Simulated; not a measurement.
# IAs4O6Rb, a composed functional: a self-consistent calculation at fixed positions

Program: an electronic-structure code (development build), plane waves with its own PAW datasets. The cell is a known structure type with other elements put in, then strained and with its atoms displaced. It was generated, and needn't be a real material.

## Input

Lengths are in Å, energies in eV and positions fractional. Keys for the starting density, mixing and convergence are left out.

```yaml
crystal:
  lattice:
    - [2.68031, 4.637872, -0.00612]
    - [-2.669698, 4.631745, -0.005865]
    - [-0.000443, -0.012023, 9.286527]
  atoms:
    - { symbol: I, position: [0.010808, 0.977286, 0.984872] }
    - { symbol: As, position: [0.298499, 0.349563, 0.229046] }
    - { symbol: As, position: [0.66327, 0.676289, 0.210524] }
    - { symbol: As, position: [0.334836, 0.342875, 0.779334] }
    - { symbol: As, position: [0.681661, 0.665112, 0.801105] }
    - { symbol: O, position: [0.5231, 0.476276, 0.32651] }
    - { symbol: O, position: [0.502215, 0.976791, 0.318464] }
    - { symbol: O, position: [0.006543, 0.50698, 0.332158] }
    - { symbol: O, position: [0.973973, 0.535179, 0.677144] }
    - { symbol: O, position: [0.538114, 0.954131, 0.684243] }
    - { symbol: O, position: [0.536453, 0.45722, 0.666803] }
    - { symbol: Rb, position: [0.010996, 0.017431, 0.48535] }
kpoints:
  mp_grid: { grid: [4, 4, 2], shift: [0.0, 0.0, 0.5] }
magnetization:
  spin_polarized: false
scf:
  occupations: { method: fermi_dirac }
  lower_state_search: "off"
hamiltonian:
  pseudopotentials: { kind: paw }
  xc: { exchange: rpw86, correlation: lyp }
basis:
  ecutwfc: 420
```

## Result

- Free energy: -33861.8355 eV per cell, -2821.8196 eV per atom (its zero depends on the PAW datasets)
- Energy extrapolated to zero smearing: -33861.8355 eV per cell
- Valence electrons: 122
- k-points at the start of the run: 16
- Spin: not polarised

Electrons near each atom are the smooth valence density's integral over a sphere (radii in Å: I 1.40, As 1.40, O 0.95, Rb 1.40). The spheres may overlap, only waves up to 11 Å⁻¹ are summed, and the values aren't ionic charges.

| Atom | Electrons |
|---|---|
| I 1 | 15.11 |
| As 2 | 15.11 |
| As 3 | 14.76 |
| As 4 | 14.44 |
| As 5 | 14.94 |
| O 6 | 5.68 |
| O 7 | 5.80 |
| O 8 | 5.84 |
| O 9 | 5.73 |
| O 10 | 5.75 |
| O 11 | 5.65 |
| Rb 12 | 7.43 |

Long-wave Fourier components of the smooth valence density, as the integral over the cell of the density times exp(-iG·r), in electrons:

| h k l | d, Å | Re | Im |
|---|---|---|---|
| 0 0 1 | 9.287 | 4.25 | 0.52 |
| 0 0 2 | 4.643 | -42.7 | 6.53 |
| 1 0 0 | 4.638 | -12.1 | 2.07 |
| 1 1 0 | 4.635 | -17.1 | 0.35 |
| 0 1 0 | 4.629 | -16.6 | 4.05 |
| 1 0 -1 | 4.152 | 10.4 | 0.31 |
| 1 1 -1 | 4.151 | 7.52 | -2.28 |
| 1 0 1 | 4.147 | 2.66 | 0.14 |
| 0 1 -1 | 4.145 | 7.44 | 3.95 |
| 1 1 1 | 4.143 | 3.31 | 1.55 |
| 0 1 1 | 4.141 | 6.53 | 5.18 |
| 1 1 -2 | 3.284 | 41.3 | -3.61 |
| 1 0 -2 | 3.284 | 35.9 | -2.61 |
| 0 1 -2 | 3.280 | 38.2 | -0.40 |

This state isn't known to be the ground state.
